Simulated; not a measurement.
# NiCl2, LC-ωPBE: a self-consistent calculation at fixed positions

Program: an electronic-structure code (development build), plane waves with its own PAW datasets. The cell matches entry 9009132 of the Crystallography Open Database, at 0.988 times its volume per atom.

## Input

Lengths are in Å, energies in eV and positions fractional. Keys for the starting density, mixing and convergence are left out.

```yaml
crystal:
  lattice:
    - [1.76427501, 1.01860863, 5.7547633]
    - [-1.76427501, 1.01860863, 5.7547633]
    - [0.0, -2.0372073, 5.7547633]
  atoms:
    - { symbol: Ni, position: [0.0, 0.0, 0.0], spin: 2.0 }
    - { symbol: Cl, position: [0.25, 0.25, 0.25] }
    - { symbol: Cl, position: [0.75, 0.75, 0.75] }
kpoints:
  mp_grid: { grid: [2, 2, 2], shift: [0, 0, 0] }
magnetization:
  spin_polarized: true
scf:
  occupations: { method: methfessel_paxton, width: 0.0511 }
hamiltonian:
  pseudopotentials: { kind: paw }
  xc: lc_wpbe
basis:
  ecutwfc: 420
```

## Result

The hybrid ran on the mesh above. Its free energy and density were then corrected to a 6×6×6 mesh, by adding the change that a PBE run showed between the two meshes.

- Free energy: -8004.6406 eV per cell, -2668.2135 eV per atom (its zero depends on the PAW datasets)
- Valence electrons: 32
- k-points at the start of the run: 4
- Spin: collinear
- Total spin moment of the cell: about 2.0 μB

Electrons near each atom are the smooth valence density's integral over a sphere (radii in Å: Ni 1.38, Cl 1.28). The spheres may overlap, only waves up to 11 Å⁻¹ are summed, and the values aren't ionic charges. The spin moments are the program's own, from other spheres that don't overlap.

| Atom | Electrons | Spin moment, μB |
|---|---|---|
| Ni 1 | 16.98 | 1.68 |
| Cl 2 | 6.24 | 0.15 |
| Cl 3 | 6.24 | 0.15 |

Long-wave Fourier components of the smooth valence density, as its integral over the cell times exp(-iG·r), in electrons:

| h k l | d, Å | Re | Im |
|---|---|---|---|
| 1 1 1 | 5.755 | 16.3 | 0.00 |
| 0 0 1 | 3.009 | 13.4 | 0.00 |
| 0 1 0 | 3.009 | 13.4 | 0.00 |
| 1 0 0 | 3.009 | 13.4 | 0.00 |
| 0 1 1 | 2.881 | 6.51 | 0.00 |
| 1 0 1 | 2.881 | 6.51 | 0.00 |
| 1 1 0 | 2.881 | 6.51 | 0.00 |
| 2 2 2 | 2.877 | 6.55 | 0.00 |
| 1 2 1 | 2.494 | 17.2 | 0.00 |
| 2 1 1 | 2.494 | 17.2 | 0.00 |
| 1 1 2 | 2.494 | 17.2 | 0.00 |
| 2 2 1 | 2.288 | 11.4 | 0.00 |
| 1 2 2 | 2.288 | 11.4 | 0.00 |
| 2 1 2 | 2.288 | 11.4 | 0.00 |

This state isn't known to be the ground state.
